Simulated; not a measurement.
# N8Be4Si4, PBE: a self-consistent calculation at fixed positions

Program: an electronic-structure code (development build), plane waves with its own PAW datasets. The cell is strained, with displaced atoms. It was generated, and needn't be a real material.

## Input

Lengths are in Å, energies in eV and positions fractional. Keys for the starting density, mixing and convergence are left out.

```yaml
crystal:
  lattice:
    - [5.11917, 0.100766, 0.131829]
    - [0.116356, 5.496047, 0.004702]
    - [0.123803, 0.003824, 4.835085]
  atoms:
    - { symbol: "N", position: [0.071255, 0.14211, 0.403087] }
    - { symbol: "N", position: [0.927291, 0.9023, 0.875939] }
    - { symbol: "N", position: [0.441969, 0.604462, 0.882578] }
    - { symbol: "N", position: [0.569416, 0.368899, 0.37089] }
    - { symbol: Be, position: [0.109159, 0.614666, 0.973597] }
    - { symbol: Be, position: [0.908708, 0.36126, 0.506659] }
    - { symbol: Be, position: [0.398137, 0.094706, 0.512496] }
    - { symbol: Be, position: [0.611192, 0.868736, 0.000646] }
    - { symbol: "N", position: [0.105778, 0.623689, 0.408806] }
    - { symbol: "N", position: [0.903284, 0.376257, 0.889695] }
    - { symbol: "N", position: [0.413783, 0.152348, 0.877157] }
    - { symbol: "N", position: [0.562629, 0.887127, 0.370043] }
    - { symbol: Si, position: [0.098579, 0.105854, 0.982056] }
    - { symbol: Si, position: [0.920783, 0.851116, 0.507387] }
    - { symbol: Si, position: [0.418013, 0.634172, 0.513887] }
    - { symbol: Si, position: [0.535621, 0.386807, 0.015379] }
kpoints:
  mp_grid: { grid: [4, 4, 4], shift: [0.0, 0.5, 0.5] }
magnetization:
  spin_polarized: false
scf:
  occupations: { method: fermi_dirac }
  lower_state_search: "off"
hamiltonian:
  pseudopotentials: { kind: paw }
  xc: pbe
basis:
  ecutwfc: 420
```

## Result

- Free energy: -5998.1163 eV per cell, -374.8823 eV per atom (its zero depends on the PAW datasets)
- Energy extrapolated to zero smearing: -5998.1163 eV per cell
- Valence electrons: 64
- k-points at the start of the run: 32
- Spin: not polarised

Electrons near each atom are the smooth valence density's integral over a sphere (radii in Å: N 1.02, Be 1.31, Si 1.40). The spheres may overlap, only waves up to 11 Å⁻¹ are summed, and the values aren't ionic charges.

| Atom | Electrons |
|---|---|
| N 1 | 5.16 |
| N 2 | 5.40 |
| N 3 | 5.54 |
| N 4 | 5.23 |
| Be 5 | 2.84 |
| Be 6 | 3.55 |
| Be 7 | 3.69 |
| Be 8 | 2.96 |
| N 9 | 5.35 |
| N 10 | 5.11 |
| N 11 | 5.38 |
| N 12 | 5.23 |
| Si 13 | 5.75 |
| Si 14 | 5.29 |
| Si 15 | 5.73 |
| Si 16 | 6.86 |

Long-wave Fourier components of the smooth valence density, as the integral over the cell of the density times exp(-iG·r), in electrons:

| h k l | d, Å | Re | Im |
|---|---|---|---|
| 0 1 0 | 5.493 | -0.58 | -1.67 |
| 1 0 0 | 5.111 | -1.22 | -1.40 |
| 0 0 1 | 4.830 | -0.49 | 1.27 |
| 1 1 0 | 3.820 | 3.50 | 0.45 |
| 1 -1 0 | 3.668 | 3.11 | 0.39 |
| 0 1 1 | 3.627 | -0.34 | -2.74 |
| 0 1 -1 | 3.627 | -0.73 | -2.59 |
| 1 0 1 | 3.604 | -1.04 | 3.00 |
| 1 0 -1 | 3.424 | -0.93 | -0.18 |
| 1 1 1 | 3.054 | 0.56 | -0.02 |
| 1 -1 1 | 2.974 | 3.14 | 0.40 |
| 1 1 -1 | 2.942 | 0.88 | -1.19 |
| 1 -1 -1 | 2.871 | 1.45 | -3.00 |
| 0 2 0 | 2.746 | 0.64 | 0.07 |

This state isn't known to be the ground state.
